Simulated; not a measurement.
# C16NdLa3, a composed functional: a self-consistent calculation at fixed positions

Program: an electronic-structure code (development build), plane waves with its own PAW datasets. The cell is a crystal's, with a point defect. It was generated, and needn't be a real material.

## Input

Lengths are in Å, energies in eV and positions fractional. Keys for the starting density, mixing and convergence are left out.

```yaml
crystal:
  lattice:
    - [7.512762, 0.060786, 0.018978]
    - [0.030393, 3.777739, 0.010421]
    - [0.019674, 0.021607, 7.721624]
  atoms:
    - { symbol: C, position: [0.087453, 0.499763, 0.248944] }
    - { symbol: C, position: [0.593153, 0.506059, 0.25463] }
    - { symbol: C, position: [0.250389, 0.814865, 0.758495] }
    - { symbol: C, position: [0.748885, 0.842011, 0.755675] }
    - { symbol: C, position: [0.407655, 0.50468, 0.25376] }
    - { symbol: C, position: [0.91487, 0.515565, 0.249756] }
    - { symbol: C, position: [0.239609, 0.182159, 0.745063] }
    - { symbol: C, position: [0.749208, 0.184299, 0.745228] }
    - { symbol: Nd, position: [0.00575, 0.002501, 0.994556], spin: 3.0 }
    - { symbol: La, position: [0.500708, 0.019889, 0.994566] }
    - { symbol: La, position: [0.001644, 0.994529, 0.497313] }
    - { symbol: La, position: [0.492879, 0.993511, 0.494739] }
    - { symbol: C, position: [0.254532, 0.225956, 0.253769] }
    - { symbol: C, position: [0.744904, 0.225475, 0.248571] }
    - { symbol: C, position: [0.118369, 0.495162, 0.744461] }
    - { symbol: C, position: [0.61214, 0.509457, 0.749889] }
    - { symbol: C, position: [0.25677, 0.778966, 0.253111] }
    - { symbol: C, position: [0.74076, 0.778438, 0.2473] }
    - { symbol: C, position: [0.388251, 0.496341, 0.743504] }
    - { symbol: C, position: [0.886606, 0.49201, 0.75967] }
kpoints:
  mp_grid: { grid: [3, 5, 3], shift: [0.0, 0.0, 0.0] }
magnetization:
  spin_polarized: true
scf:
  occupations: { method: fermi_dirac }
hamiltonian:
  pseudopotentials: { kind: paw }
  xc:
    exchange: { pbe: { weight: 1.0, kappa: 0.75, mu: 0.2525 } }
    correlation: lyp
total_charge: 2
basis:
  ecutwfc: 420
```

## Result

- Free energy: -30237.0123 eV per cell, -1511.8506 eV per atom (its zero depends on the PAW datasets)
- Energy extrapolated to zero smearing: -30236.8778 eV per cell
- Valence electrons: 109
- k-points at the start of the run: 23
- Spin: collinear
- Total spin moment of the cell: about 3.4 μB

Electrons near each atom are the smooth valence density's integral over a sphere (radii in Å: C 1.06, Nd 1.40, La 1.40). The spheres may overlap, only waves up to 11 Å⁻¹ are summed, and the values aren't ionic charges. The spin moments are the program's own, from other spheres that don't overlap.

| Atom | Electrons | Spin moment, μB |
|---|---|---|
| C 1 | 4.53 | 0.00 |
| C 2 | 4.57 | 0.01 |
| C 3 | 4.48 | 0.00 |
| C 4 | 4.52 | 0.00 |
| C 5 | 4.55 | 0.01 |
| C 6 | 4.49 | 0.00 |
| C 7 | 4.54 | 0.00 |
| C 8 | 4.64 | 0.00 |
| Nd 9 | 11.61 | 3.21 |
| La 10 | 8.30 | 0.00 |
| La 11 | 8.29 | 0.00 |
| La 12 | 8.32 | 0.00 |
| C 13 | 4.09 | -0.01 |
| C 14 | 4.03 | -0.01 |
| C 15 | 4.19 | -0.01 |
| C 16 | 4.04 | 0.00 |
| C 17 | 4.10 | -0.01 |
| C 18 | 4.11 | -0.01 |
| C 19 | 4.06 | 0.01 |
| C 20 | 3.99 | -0.01 |

Long-wave Fourier components of the smooth valence density, as its integral over the cell times exp(-iG·r), in electrons:

| h k l | d, Å | Re | Im |
|---|---|---|---|
| 0 0 1 | 7.721 | 2.82 | 0.26 |
| 1 0 0 | 7.512 | 2.63 | -1.02 |
| 1 0 1 | 5.398 | 3.35 | 1.23 |
| 1 0 -1 | 5.371 | 3.26 | -0.12 |
| 0 0 2 | 3.861 | -19.3 | 2.01 |
| 0 1 0 | 3.777 | 9.45 | -0.29 |
| 2 0 0 | 3.756 | 8.97 | -0.86 |
| 1 0 2 | 3.441 | 2.96 | -0.42 |
| 1 0 -2 | 3.427 | 3.01 | -0.48 |
| 0 1 1 | 3.401 | 3.62 | 2.23 |
| 1 1 0 | 3.397 | 2.71 | -0.06 |
| 0 1 -1 | 3.386 | 2.14 | -3.61 |
| 2 0 1 | 3.384 | 2.93 | -3.51 |
| 2 0 -1 | 3.371 | 2.32 | 1.96 |

This state isn't known to be the ground state. An open f shell has many self-consistent states, and a run often ends in a higher one.
